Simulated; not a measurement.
# Lu7Te2Pd2, a composed functional: a self-consistent calculation at fixed positions

Program: an electronic-structure code (development build), plane waves with its own PAW datasets. The cell is disordered. It was generated, and needn't be a real material.

## Input

Lengths are in Å, energies in eV and positions fractional. Keys for the starting density, mixing and convergence are left out.

```yaml
crystal:
  lattice:
    - [6.935532, -0.68681, 0.296055]
    - [-0.36974, 6.960236, -0.484583]
    - [0.962623, 0.95065, 6.379631]
  atoms:
    - { symbol: Lu, position: [0.200445, 0.58936, 0.516226] }
    - { symbol: Te, position: [0.978834, 0.215523, 0.738015] }
    - { symbol: Lu, position: [0.600766, 0.556271, 0.224072] }
    - { symbol: Lu, position: [0.87747, 0.8736, 0.506537] }
    - { symbol: Pd, position: [0.850733, 0.938004, 0.057796] }
    - { symbol: Pd, position: [0.961277, 0.613147, 0.915815] }
    - { symbol: Lu, position: [0.562899, 0.497385, 0.740463] }
    - { symbol: Lu, position: [0.538874, 0.030158, 0.827153] }
    - { symbol: Lu, position: [0.324044, 0.135719, 0.392496] }
    - { symbol: Lu, position: [0.948197, 0.302095, 0.25365] }
    - { symbol: Te, position: [0.188536, 0.830586, 0.130369] }
kpoints:
  mp_grid: { grid: [3, 3, 3], shift: [0.0, 0.0, 0.0] }
magnetization:
  spin_polarized: false
scf:
  occupations: { method: fermi_dirac }
  lower_state_search: "off"
hamiltonian:
  pseudopotentials: { kind: paw }
  xc: { exchange: b88, correlation: lyp }
basis:
  ecutwfc: 420
```

## Result

- Free energy: -131262.8191 eV per cell, -11932.9836 eV per atom (its zero depends on the PAW datasets)
- Energy extrapolated to zero smearing: -131262.6409 eV per cell
- Valence electrons: 243
- k-points at the start of the run: 14
- Spin: not polarised

Electrons near each atom are the smooth valence density's integral over a sphere (radii in Å: Lu 1.40, Te 1.40, Pd 1.40). The spheres may overlap, only waves up to 11 Å⁻¹ are summed, and the values aren't ionic charges.

| Atom | Electrons |
|---|---|
| Lu 1 | 23.01 |
| Te 2 | 14.28 |
| Lu 3 | 22.91 |
| Lu 4 | 22.98 |
| Pd 5 | 17.41 |
| Pd 6 | 17.36 |
| Lu 7 | 22.84 |
| Lu 8 | 22.85 |
| Lu 9 | 22.87 |
| Lu 10 | 22.87 |
| Te 11 | 14.32 |

Long-wave Fourier components of the smooth valence density, as its integral over the cell times exp(-iG·r), in electrons:

| h k l | d, Å | Re | Im |
|---|---|---|---|
| 0 1 0 | 6.870 | -4.81 | 8.42 |
| 1 0 0 | 6.771 | 18.2 | 14.9 |
| 0 0 1 | 6.391 | -12.7 | -7.17 |
| 1 -1 0 | 5.289 | 16.4 | -4.63 |
| 1 0 1 | 5.154 | -14.4 | 10.2 |
| 0 1 1 | 4.929 | 4.30 | 9.62 |
| 0 1 -1 | 4.464 | 10.3 | 6.91 |
| 1 1 0 | 4.461 | 3.78 | 6.68 |
| 1 0 -1 | 4.266 | 8.64 | 48.5 |
| 1 -1 1 | 4.223 | -24.1 | -22.4 |
| 1 1 1 | 4.030 | -28.3 | -22.7 |
| 1 -1 -1 | 3.941 | -13.2 | 5.39 |
| 0 2 0 | 3.435 | 36.1 | -22.5 |
| 2 0 0 | 3.385 | 33.7 | 7.78 |

This state isn't known to be the ground state.
